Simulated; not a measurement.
# Ga8Rh4KCdN3O6, a composed functional: a self-consistent calculation at fixed positions

Program: an electronic-structure code (development build), plane waves with its own PAW datasets. The cell is a stack of two films. It was generated, and needn't be a real material.

## Input

Lengths are in Å, energies in eV and positions fractional. Keys for the starting density, mixing and convergence are left out.

```yaml
crystal:
  lattice:
    - [5.605453, -0.048158, -0.045559]
    - [0.044942, -5.301353, 0.062159]
    - [-0.107018, -0.156461, 13.283425]
  atoms:
    - { symbol: Ga, position: [0.141208, 0.689447, 0.058798] }
    - { symbol: Ga, position: [0.16617, 0.71151, 0.344327] }
    - { symbol: Ga, position: [0.534728, 0.718532, 0.063793] }
    - { symbol: Ga, position: [0.540397, 0.711174, 0.339796] }
    - { symbol: Ga, position: [0.65275, 0.429684, 0.208228] }
    - { symbol: Ga, position: [0.661344, 0.437566, 0.475135] }
    - { symbol: Ga, position: [0.048219, 0.420022, 0.207591] }
    - { symbol: Ga, position: [0.030223, 0.435934, 0.466316] }
    - { symbol: Rh, position: [0.369944, 0.226786, 0.072784] }
    - { symbol: Rh, position: [0.349444, 0.244637, 0.337113] }
    - { symbol: Rh, position: [0.823925, 0.907596, 0.203701] }
    - { symbol: Rh, position: [0.837412, 0.917377, 0.474035] }
    - { symbol: K, position: [0.256016, 0.691308, 0.700471] }
    - { symbol: Cd, position: [0.743108, 0.20939, 0.900788] }
    - { symbol: "N", position: [0.234702, 0.203397, 0.908617] }
    - { symbol: "N", position: [0.729305, 0.220087, 0.691461] }
    - { symbol: "N", position: [0.725312, 0.715448, 0.910411] }
    - { symbol: O, position: [0.237706, 0.222401, 0.802964] }
    - { symbol: O, position: [0.229521, 0.192048, 0.595105] }
    - { symbol: O, position: [0.725311, 0.928873, 0.71205] }
    - { symbol: O, position: [0.750636, 0.496048, 0.685029] }
    - { symbol: O, position: [0.472338, 0.723473, 0.902315] }
    - { symbol: O, position: [0.993483, 0.695288, 0.902584] }
kpoints:
  mp_grid: { grid: [3, 4, 2], shift: [0.0, 0.5, 0.0] }
magnetization:
  spin_polarized: false
scf:
  occupations: { method: gaussian, width: 0.0253 }
  lower_state_search: "off"
hamiltonian:
  pseudopotentials: { kind: paw }
  xc: { exchange: r2scan, correlation: pbe }
basis:
  ecutwfc: 500
```

## Result

- Free energy: -70321.6931 eV per cell, -3057.4649 eV per atom (its zero depends on the PAW datasets)
- Energy extrapolated to zero smearing: -70321.6902 eV per cell
- Valence electrons: 252
- k-points at the start of the run: 12
- Spin: not polarised

Electrons near each atom are the smooth valence density's integral over a sphere (radii in Å: Ga 1.40, Rh 1.40, K 1.40, Cd 1.40, N 1.02, O 0.95). The spheres may overlap, only waves up to 11 Å⁻¹ are summed, and the values aren't ionic charges.

| Atom | Electrons |
|---|---|
| Ga 1 | 12.04 |
| Ga 2 | 12.45 |
| Ga 3 | 12.21 |
| Ga 4 | 12.52 |
| Ga 5 | 12.38 |
| Ga 6 | 12.18 |
| Ga 7 | 12.31 |
| Ga 8 | 12.27 |
| Rh 9 | 15.98 |
| Rh 10 | 16.14 |
| Rh 11 | 15.99 |
| Rh 12 | 15.87 |
| K 13 | 7.81 |
| Cd 14 | 18.39 |
| N 15 | 4.71 |
| N 16 | 4.66 |
| N 17 | 5.02 |
| O 18 | 5.59 |
| O 19 | 5.34 |
| O 20 | 5.40 |
| O 21 | 5.50 |
| O 22 | 5.65 |
| O 23 | 5.53 |

Long-wave Fourier components of the smooth valence density, as its integral over the cell times exp(-iG·r), in electrons:

| h k l | d, Å | Re | Im |
|---|---|---|---|
| 0 0 1 | 13.279 | 8.55 | -43.6 |
| 0 0 2 | 6.640 | 5.52 | 19.6 |
| 1 0 0 | 5.604 | -5.59 | 16.5 |
| 0 1 0 | 5.300 | -22.7 | -1.16 |
| 1 0 -1 | 5.194 | -5.45 | -9.76 |
| 1 0 1 | 5.133 | -25.2 | -2.54 |
| 0 1 1 | 4.963 | 18.3 | 16.6 |
| 0 1 -1 | 4.883 | -5.49 | -15.7 |
| 0 0 3 | 4.426 | -4.39 | -6.74 |
| 1 0 -2 | 4.318 | 4.84 | 3.11 |
| 1 0 2 | 4.248 | -2.15 | -0.85 |
| 0 1 2 | 4.191 | 1.99 | 2.99 |
| 0 1 -2 | 4.095 | -2.27 | 0.41 |
| 1 1 0 | 3.884 | -8.36 | 20.6 |

This state isn't known to be the ground state.
